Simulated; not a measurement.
# Ti4Cl4O4, PBE +U: a self-consistent calculation at fixed positions

Program: an electronic-structure code (development build), plane waves with its own PAW datasets. The cell matches entry 1538554 of the Crystallography Open Database, at 0.963 times its volume per atom.

## Input

Lengths are in Å, energies in eV and positions fractional. Keys for the starting density, mixing and convergence are left out.

```yaml
crystal:
  lattice:
    - [3.74247457, 0.0, 0.0]
    - [0.0, 6.67523168, 0.0]
    - [0.0, 0.0, 7.92930627]
  atoms:
    - { symbol: Ti, position: [0.0, 0.25, 0.122], spin: 1.0 }
    - { symbol: Ti, position: [0.0, 0.75, 0.122], spin: -1.0 }
    - { symbol: Ti, position: [0.5, 0.0, 0.878], spin: 1.0 }
    - { symbol: Ti, position: [0.5, 0.5, 0.878], spin: -1.0 }
    - { symbol: Cl, position: [0.0, 0.0, 0.32] }
    - { symbol: Cl, position: [0.0, 0.5, 0.32] }
    - { symbol: Cl, position: [0.5, 0.25, 0.68] }
    - { symbol: Cl, position: [0.5, 0.75, 0.68] }
    - { symbol: O, position: [0.0, 0.0, 0.935] }
    - { symbol: O, position: [0.0, 0.5, 0.935] }
    - { symbol: O, position: [0.5, 0.25, 0.065] }
    - { symbol: O, position: [0.5, 0.75, 0.065] }
kpoints:
  mp_grid: { grid: [5, 3, 3], shift: [0.5, 0.0, 0.0] }
magnetization:
  spin_polarized: true
scf:
  occupations: { method: fermi_dirac, width: 0.0613 }
hamiltonian:
  pseudopotentials: { kind: paw }
  xc: pbe
  hubbard:
    projectors: all-electron-ortho-atomic
    sites: [{ species: Ti, l: d, u_eff: 5.33 }]
basis:
  ecutwfc: 420
```

## Result

- Free energy: -16590.0796 eV per cell, -1382.5066 eV per atom (its zero depends on the PAW datasets)
- Energy extrapolated to zero smearing: -16590.0796 eV per cell
- Valence electrons: 100
- k-points at the start of the run: 15
- Spin: collinear
- Total spin moment of the cell: about 0.0 μB

Electrons near each atom are the smooth valence density's integral over a sphere (radii in Å: Ti 1.40, Cl 1.28, O 0.95). The spheres may overlap, only waves up to 11 Å⁻¹ are summed, and the values aren't ionic charges. The spin moments are the program's own, from other spheres that don't overlap.

| Atom | Electrons | Spin moment, μB |
|---|---|---|
| Ti 1 | 11.47 | 0.66 |
| Ti 2 | 11.47 | -0.66 |
| Ti 3 | 11.47 | 0.66 |
| Ti 4 | 11.47 | -0.66 |
| Cl 5 | 6.39 | 0.00 |
| Cl 6 | 6.39 | 0.00 |
| Cl 7 | 6.39 | 0.00 |
| Cl 8 | 6.39 | 0.00 |
| O 9 | 5.84 | -0.02 |
| O 10 | 5.84 | 0.02 |
| O 11 | 5.84 | -0.02 |
| O 12 | 5.84 | 0.02 |

Long-wave Fourier components of the smooth valence density, as its integral over the cell times exp(-iG·r), in electrons:

| h k l | d, Å | Re | Im |
|---|---|---|---|
| 0 0 1 | 7.929 | 41.7 | 0.00 |
| 0 0 2 | 3.965 | 3.27 | 0.00 |
| 1 0 1 | 3.384 | 0.00 | -29.0 |
| 1 0 -1 | 3.384 | 0.00 | 29.0 |
| 0 2 1 | 3.076 | 0.00 | 14.2 |
| 0 2 -1 | 3.076 | 0.00 | -14.2 |
| 1 0 2 | 2.721 | 0.00 | -5.18 |
| 1 0 -2 | 2.721 | 0.00 | 5.18 |
| 0 0 3 | 2.643 | -0.52 | 0.00 |
| 0 2 2 | 2.553 | 0.00 | 45.0 |
| 0 2 -2 | 2.553 | 0.00 | -45.0 |
| 1 2 0 | 2.491 | 1.35 | 0.00 |
| 1 -2 0 | 2.491 | 1.35 | 0.00 |
| 1 2 1 | 2.376 | -6.96 | 0.00 |

This state isn't known to be the ground state.
